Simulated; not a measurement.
# PbFSr3, a composed functional: a self-consistent calculation at fixed positions

Program: an electronic-structure code (development build), plane waves with its own PAW datasets. The cell is a known structure type with other elements put in, at an estimated volume. It was generated, and needn't be a real material.

## Input

Lengths are in Å, energies in eV and positions fractional. Keys for the starting density, mixing and convergence are left out.

```yaml
crystal:
  lattice:
    - [5.199541, 0.0, 0.0]
    - [0.0, 5.199541, 0.0]
    - [0.0, 0.0, 5.199541]
  atoms:
    - { symbol: Pb, position: [0.0, 0.0, 0.0] }
    - { symbol: F, position: [0.5, 0.5, 0.5] }
    - { symbol: Sr, position: [0.0, 0.5, 0.5] }
    - { symbol: Sr, position: [0.5, 0.0, 0.5] }
    - { symbol: Sr, position: [0.5, 0.5, 0.0] }
kpoints:
  mp_grid: { grid: [4, 4, 4], shift: [0.5, 0.5, 0.5] }
magnetization:
  spin_polarized: false
scf:
  occupations: { method: fermi_dirac }
  lower_state_search: "off"
hamiltonian:
  pseudopotentials: { kind: paw }
  xc: { exchange: pbe, correlation: lda }
basis:
  ecutwfc: 420
```

## Result

- Free energy: -23586.2158 eV per cell, -4717.2432 eV per atom (its zero depends on the PAW datasets)
- Energy extrapolated to zero smearing: -23586.1509 eV per cell
- Valence electrons: 51
- k-points at the start of the run: 4
- Spin: not polarised

Electrons near each atom are the smooth valence density's integral over a sphere (radii in Å: Pb 1.40, F 0.96, Sr 1.40). The spheres may overlap, only waves up to 11 Å⁻¹ are summed, and the values aren't ionic charges.

| Atom | Electrons |
|---|---|
| Pb 1 | 12.15 |
| F 2 | 6.74 |
| Sr 3 | 8.12 |
| Sr 4 | 8.12 |
| Sr 5 | 8.12 |

Long-wave Fourier components of the smooth valence density, as its integral over the cell times exp(-iG·r), in electrons:

| h k l | d, Å | Re | Im |
|---|---|---|---|
| 0 0 1 | 5.199 | -2.35 | 0.00 |
| 0 1 0 | 5.199 | -2.35 | 0.00 |
| 1 0 0 | 5.199 | -2.35 | 0.00 |
| 0 1 1 | 3.677 | 9.30 | 0.00 |
| 0 1 -1 | 3.677 | 9.30 | 0.00 |
| 1 0 1 | 3.677 | 9.30 | 0.00 |
| 1 0 -1 | 3.677 | 9.30 | 0.00 |
| 1 1 0 | 3.677 | 9.30 | 0.00 |
| 1 -1 0 | 3.677 | 9.30 | 0.00 |
| 1 1 1 | 3.002 | 15.9 | 0.00 |
| 1 1 -1 | 3.002 | 15.9 | 0.00 |
| 1 -1 1 | 3.002 | 15.9 | 0.00 |
| 1 -1 -1 | 3.002 | 15.9 | 0.00 |
| 0 0 2 | 2.600 | 22.8 | 0.00 |

This state isn't known to be the ground state.
